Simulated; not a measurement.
# Ni4Mg8, PBE: a self-consistent calculation at fixed positions

Program: an electronic-structure code (development build), plane waves with its own PAW datasets. The cell is a known structure type with other elements put in, then strained and with its atoms displaced. It was generated, and needn't be a real material.

## Input

Lengths are in Å, energies in eV and positions fractional. Keys for the starting density, mixing and convergence are left out.

```yaml
crystal:
  lattice:
    - [-2.479503, 4.263538, 0.0399]
    - [2.322621, -0.010539, 8.870884]
    - [2.667704, 4.373245, -0.104394]
  atoms:
    - { symbol: Ni, position: [0.502831, 0.989936, 0.733933], spin: 2.0 }
    - { symbol: Ni, position: [0.746858, 0.496901, 0.512937], spin: 2.0 }
    - { symbol: Ni, position: [0.491307, 0.000323, 0.261069], spin: 2.0 }
    - { symbol: Ni, position: [0.274866, 0.497435, 0.490021], spin: 2.0 }
    - { symbol: Mg, position: [0.040784, 0.084904, 0.203651] }
    - { symbol: Mg, position: [0.181619, 0.410732, 0.053587] }
    - { symbol: Mg, position: [0.972966, 0.913821, 0.799093] }
    - { symbol: Mg, position: [0.801909, 0.580681, 0.946253] }
    - { symbol: Mg, position: [0.450614, 0.246407, 0.470107] }
    - { symbol: Mg, position: [0.805407, 0.247794, 0.772564] }
    - { symbol: Mg, position: [0.515798, 0.753239, 0.557241] }
    - { symbol: Mg, position: [0.227952, 0.756403, 0.193222] }
kpoints:
  mp_grid: { grid: [4, 2, 4], shift: [0.5, 0.5, 0.5] }
magnetization:
  spin_polarized: true
scf:
  occupations: { method: fermi_dirac, width: 0.0218 }
hamiltonian:
  pseudopotentials: { kind: paw }
  xc: pbe
basis:
  ecutwfc: 420
```

## Result

- Free energy: -38750.7501 eV per cell, -3229.2292 eV per atom (its zero depends on the PAW datasets)
- Energy extrapolated to zero smearing: -38750.7464 eV per cell
- Valence electrons: 152
- k-points at the start of the run: 16
- Spin: collinear, with every site's spin moment under 0.01 μB

Electrons near each atom are the smooth valence density's integral over a sphere (radii in Å: Ni 1.38, Mg 1.40). The spheres may overlap, only waves up to 11 Å⁻¹ are summed, and the values aren't ionic charges.

| Atom | Electrons |
|---|---|
| Ni 1 | 17.73 |
| Ni 2 | 17.67 |
| Ni 3 | 17.69 |
| Ni 4 | 17.69 |
| Mg 5 | 9.12 |
| Mg 6 | 9.08 |
| Mg 7 | 9.13 |
| Mg 8 | 9.09 |
| Mg 9 | 9.14 |
| Mg 10 | 9.05 |
| Mg 11 | 9.15 |
| Mg 12 | 9.06 |

Long-wave Fourier components of the smooth valence density, as the integral over the cell of the density times exp(-iG·r), in electrons:

| h k l | d, Å | Re | Im |
|---|---|---|---|
| 0 1 0 | 8.932 | 0.88 | 0.06 |
| 0 2 0 | 4.466 | 45.9 | 3.98 |
| 0 0 1 | 4.422 | -25.5 | 2.03 |
| 1 0 1 | 4.315 | 4.23 | 0.22 |
| 0 1 1 | 4.307 | 18.8 | 1.59 |
| 1 0 0 | 4.252 | -24.0 | -2.88 |
| 1 -1 0 | 4.174 | -23.1 | 1.23 |
| 1 -1 1 | 3.905 | 1.97 | -0.55 |
| 1 1 1 | 3.866 | 1.18 | -0.08 |
| 0 1 -1 | 3.690 | 18.8 | 2.81 |
| 1 1 0 | 3.574 | -16.2 | -5.13 |
| 0 2 1 | 3.498 | -21.4 | -1.94 |
| 1 -2 0 | 3.439 | -20.6 | 2.90 |
| 1 -2 1 | 3.123 | -0.01 | -0.68 |

This state isn't known to be the ground state.
